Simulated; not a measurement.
# Pb2Ag2Br2S2, r2SCAN50: a self-consistent calculation at fixed positions

Program: an electronic-structure code (development build), plane waves with its own PAW datasets. The cell is a known structure type with other elements put in, at an estimated volume. It was generated, and needn't be a real material.

## Input

Lengths are in Å, energies in eV and positions fractional. Keys for the starting density, mixing and convergence are left out.

```yaml
crystal:
  lattice:
    - [4.152482, 0.0, 0.0]
    - [0.0, 4.152482, 0.0]
    - [0.0, 0.0, 11.54684]
  atoms:
    - { symbol: Pb, position: [0.25, 0.25, 0.8912] }
    - { symbol: Pb, position: [0.75, 0.75, 0.1088] }
    - { symbol: Ag, position: [0.25, 0.25, 0.3447] }
    - { symbol: Ag, position: [0.75, 0.75, 0.6553] }
    - { symbol: Br, position: [0.25, 0.25, 0.596] }
    - { symbol: Br, position: [0.75, 0.75, 0.404] }
    - { symbol: S, position: [0.75, 0.25, 0.0] }
    - { symbol: S, position: [0.25, 0.75, 0.0] }
kpoints:
  mp_grid: { grid: [3, 3, 1], shift: [0, 0, 0] }
magnetization:
  spin_polarized: false
scf:
  occupations: { method: fermi_dirac }
hamiltonian:
  pseudopotentials: { kind: paw }
  xc: r2scan50
basis:
  ecutwfc: 500
```

## Result

The hybrid ran on the mesh above. Its free energy and density were then corrected to a 4×4×2 mesh, by adding the change that an r2SCAN run showed between the two meshes.

- Free energy: -46430.2557 eV per cell, -5803.7820 eV per atom (its zero depends on the PAW datasets)
- Valence electrons: 92
- k-points at the start of the run: 3
- Spin: not polarised

Electrons near each atom are the smooth valence density's integral over a sphere (radii in Å: Pb 1.40, Ag 1.40, Br 1.40, S 1.32). The spheres may overlap, only waves up to 11 Å⁻¹ are summed, and the values aren't ionic charges.

| Atom | Electrons |
|---|---|
| Pb 1 | 12.36 |
| Pb 2 | 12.36 |
| Ag 3 | 17.78 |
| Ag 4 | 17.78 |
| Br 5 | 6.10 |
| Br 6 | 6.10 |
| S 7 | 5.89 |
| S 8 | 5.89 |

Long-wave Fourier components of the smooth valence density, as its integral over the cell times exp(-iG·r), in electrons:

| h k l | d, Å | Re | Im |
|---|---|---|---|
| 0 0 1 | 11.547 | 0.39 | 0.00 |
| 0 0 2 | 5.773 | 5.93 | 0.00 |
| 0 1 1 | 3.908 | -7.56 | 0.00 |
| 0 1 -1 | 3.908 | 7.56 | 0.00 |
| 1 0 1 | 3.908 | -7.56 | 0.00 |
| 1 0 -1 | 3.908 | 7.56 | 0.00 |
| 0 0 3 | 3.849 | 29.4 | 0.00 |
| 0 1 2 | 3.371 | 35.3 | 0.00 |
| 0 1 -2 | 3.371 | -35.3 | 0.00 |
| 1 0 2 | 3.371 | 35.3 | 0.00 |
| 1 0 -2 | 3.371 | -35.3 | 0.00 |
| 1 1 0 | 2.936 | -39.9 | 0.00 |
| 1 -1 0 | 2.936 | 39.9 | 0.00 |
| 0 0 4 | 2.887 | -30.1 | 0.00 |

This state isn't known to be the ground state.
